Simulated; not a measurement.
# SrInIr4, PBE: a self-consistent calculation at fixed positions

Program: an electronic-structure code (development build), plane waves with its own PAW datasets. The cell is a known structure type with other elements put in, at an estimated volume. It was generated, and needn't be a real material.

## Input

Lengths are in Å, energies in eV and positions fractional. Keys for the starting density, mixing and convergence are left out.

```yaml
crystal:
  lattice:
    - [0.0, 3.794365, 3.794365]
    - [3.794365, 0.0, 3.794365]
    - [3.794365, 3.794365, 0.0]
  atoms:
    - { symbol: Sr, position: [0.75, 0.75, 0.75] }
    - { symbol: In, position: [0.0, 0.0, 0.0] }
    - { symbol: Ir, position: [0.37437, 0.37437, 0.37437] }
    - { symbol: Ir, position: [0.87689, 0.37437, 0.37437] }
    - { symbol: Ir, position: [0.37437, 0.37437, 0.87689] }
    - { symbol: Ir, position: [0.37437, 0.87689, 0.37437] }
kpoints:
  mp_grid: { grid: [4, 4, 4], shift: [0.0, 0.0, 0.0] }
magnetization:
  spin_polarized: false
scf:
  occupations: { method: fermi_dirac }
  lower_state_search: "off"
hamiltonian:
  pseudopotentials: { kind: paw }
  xc: pbe
basis:
  ecutwfc: 420
```

## Result

- Free energy: -56883.5636 eV per cell, -9480.5939 eV per atom (its zero depends on the PAW datasets)
- Energy extrapolated to zero smearing: -56883.4728 eV per cell
- Valence electrons: 91
- k-points at the start of the run: 8
- Spin: not polarised

Electrons near each atom are the smooth valence density's integral over a sphere (radii in Å: Sr 1.40, In 1.40, Ir 1.40). The spheres may overlap, only waves up to 11 Å⁻¹ are summed, and the values aren't ionic charges.

| Atom | Electrons |
|---|---|
| Sr 1 | 8.29 |
| In 2 | 11.34 |
| Ir 3 | 16.04 |
| Ir 4 | 16.04 |
| Ir 5 | 16.04 |
| Ir 6 | 16.04 |

Long-wave Fourier components of the smooth valence density, as its integral over the cell times exp(-iG·r), in electrons:

| h k l | d, Å | Re | Im |
|---|---|---|---|
| 0 1 0 | 4.381 | -8.52 | -12.0 |
| 1 0 0 | 4.381 | -8.52 | -12.0 |
| 0 0 1 | 4.381 | -8.52 | -12.0 |
| 1 1 1 | 4.381 | -8.52 | 12.0 |
| 1 1 0 | 3.794 | 2.60 | 0.00 |
| 0 1 1 | 3.794 | 2.60 | 0.00 |
| 1 0 1 | 3.794 | 2.60 | 0.00 |
| 1 2 1 | 2.683 | 10.6 | 0.00 |
| 2 1 1 | 2.683 | 10.6 | 0.00 |
| 0 1 -1 | 2.683 | 10.6 | 0.00 |
| 1 0 -1 | 2.683 | 10.6 | 0.00 |
| 1 -1 0 | 2.683 | 10.6 | 0.00 |
| 1 1 2 | 2.683 | 10.6 | 0.00 |
| 1 2 0 | 2.288 | 15.8 | -13.1 |

This state isn't known to be the ground state.
